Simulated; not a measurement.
# H2O4In2, a composed functional: a self-consistent calculation at fixed positions

Program: an electronic-structure code (development build), plane waves with its own PAW datasets. The cell matches entry 1527723 of the Crystallography Open Database, at 0.998 times its volume per atom.

## Input

Lengths are in Å, energies in eV and positions fractional. Keys for the starting density, mixing and convergence are left out.

```yaml
crystal:
  lattice:
    - [5.25693972, 0.0, 0.0]
    - [0.0, 4.55734698, 0.0]
    - [0.0, 0.0, 3.26809751]
  atoms:
    - { symbol: H, position: [0.52, 0.213, 0.0] }
    - { symbol: H, position: [0.02, 0.787, 0.5] }
    - { symbol: O, position: [0.636, 0.018, 0.0] }
    - { symbol: O, position: [0.136, 0.982, 0.5] }
    - { symbol: O, position: [0.362, 0.478, 0.0] }
    - { symbol: O, position: [0.862, 0.522, 0.5] }
    - { symbol: In, position: [0.0, 0.26438, 0.0] }
    - { symbol: In, position: [0.5, 0.73562, 0.5] }
kpoints:
  mp_grid: { grid: [4, 4, 6], shift: [0.5, 0.0, 0.5] }
magnetization:
  spin_polarized: false
scf:
  occupations: { method: fermi_dirac }
  lower_state_search: "off"
hamiltonian:
  pseudopotentials: { kind: paw }
  xc:
    exchange: { pbe: { weight: 1.0, kappa: 0.651, mu: 0.1254 } }
    correlation: lda
basis:
  ecutwfc: 420
```

## Result

- Free energy: -13446.6072 eV per cell, -1680.8259 eV per atom (its zero depends on the PAW datasets)
- Energy extrapolated to zero smearing: -13446.6072 eV per cell
- Valence electrons: 52
- k-points at the start of the run: 18
- Spin: not polarised

Electrons near each atom are the smooth valence density's integral over a sphere (radii in Å: H 0.66, O 0.95, In 1.40). The spheres may overlap, only waves up to 11 Å⁻¹ are summed, and the values aren't ionic charges.

| Atom | Electrons |
|---|---|
| H 1 | 0.88 |
| H 2 | 0.88 |
| O 3 | 5.83 |
| O 4 | 5.83 |
| O 5 | 5.74 |
| O 6 | 5.74 |
| In 7 | 11.67 |
| In 8 | 11.67 |

Long-wave Fourier components of the smooth valence density, as its integral over the cell times exp(-iG·r), in electrons:

| h k l | d, Å | Re | Im |
|---|---|---|---|
| 0 1 0 | 4.557 | -1.48 | 0.00 |
| 1 1 0 | 3.443 | -0.03 | -13.9 |
| 1 -1 0 | 3.443 | 0.03 | 13.9 |
| 1 0 1 | 2.776 | 1.92 | 0.00 |
| 1 0 -1 | 2.776 | 1.92 | 0.00 |
| 0 1 1 | 2.656 | 0.00 | -16.4 |
| 0 1 -1 | 2.656 | 0.00 | -16.4 |
| 2 0 0 | 2.628 | 11.8 | -0.23 |
| 1 1 1 | 2.370 | -1.36 | 11.3 |
| 1 1 -1 | 2.370 | -1.36 | 11.3 |
| 1 -1 1 | 2.370 | -1.36 | 11.3 |
| 1 -1 -1 | 2.370 | -1.36 | 11.3 |
| 0 2 0 | 2.279 | 1.93 | 0.00 |
| 2 1 0 | 2.277 | -0.69 | -14.1 |

This state isn't known to be the ground state.
